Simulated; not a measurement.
# Bi2Cl2, r2SCAN0: a self-consistent calculation at fixed positions

Program: an electronic-structure code (development build), plane waves with its own PAW datasets. The cell is a known structure type with other elements put in, at an estimated volume. It was generated, and needn't be a real material.

## Input

Lengths are in Å, energies in eV and positions fractional. Keys for the starting density, mixing and convergence are left out.

```yaml
crystal:
  lattice:
    - [0.0, 4.661661, 0.0]
    - [4.661661, 0.0, 0.0]
    - [2.33083, 2.33083, -5.678466]
  atoms:
    - { symbol: Bi, position: [0.11, 0.11, 0.78] }
    - { symbol: Bi, position: [0.89, 0.89, 0.22] }
    - { symbol: Cl, position: [0.36, 0.36, 0.28] }
    - { symbol: Cl, position: [0.64, 0.64, 0.72] }
kpoints:
  mp_grid: { grid: [3, 3, 2], shift: [0, 0, 0] }
magnetization:
  spin_polarized: false
scf:
  occupations: { method: fermi_dirac }
hamiltonian:
  pseudopotentials: { kind: paw }
  xc: r2scan0
basis:
  ecutwfc: 500
```

## Result

The hybrid ran on the mesh above. Its free energy and density were then corrected to a 4×4×3 mesh, by adding the change that an r2SCAN run showed between the two meshes.

- Free energy: -26982.4018 eV per cell, -6745.6004 eV per atom (its zero depends on the PAW datasets)
- Valence electrons: 44
- k-points at the start of the run: 8
- Spin: not polarised

Electrons near each atom are the smooth valence density's integral over a sphere (radii in Å: Bi 1.40, Cl 1.28). The spheres may overlap, only waves up to 11 Å⁻¹ are summed, and the values aren't ionic charges.

| Atom | Electrons |
|---|---|
| Bi 1 | 12.79 |
| Bi 2 | 12.79 |
| Cl 3 | 6.14 |
| Cl 4 | 6.14 |

Long-wave Fourier components of the smooth valence density, as its integral over the cell times exp(-iG·r), in electrons:

| h k l | d, Å | Re | Im |
|---|---|---|---|
| 0 0 1 | 5.678 | 2.54 | 0.00 |
| 0 1 1 | 4.312 | 9.87 | 0.00 |
| 1 0 1 | 4.312 | 9.87 | 0.00 |
| 0 1 0 | 4.312 | 9.87 | 0.00 |
| 1 0 0 | 4.312 | 9.87 | 0.00 |
| 1 1 1 | 3.296 | 25.2 | 0.00 |
| 1 -1 0 | 3.296 | 25.1 | 0.00 |
| 0 1 2 | 2.939 | -1.27 | 0.00 |
| 0 1 -1 | 2.939 | -1.28 | 0.00 |
| 1 0 2 | 2.939 | -1.27 | 0.00 |
| 1 0 -1 | 2.939 | -1.28 | 0.00 |
| 1 1 0 | 2.851 | 1.57 | 0.00 |
| 1 1 2 | 2.851 | 1.55 | 0.00 |
| 1 -1 1 | 2.851 | 1.54 | 0.00 |

This state isn't known to be the ground state.
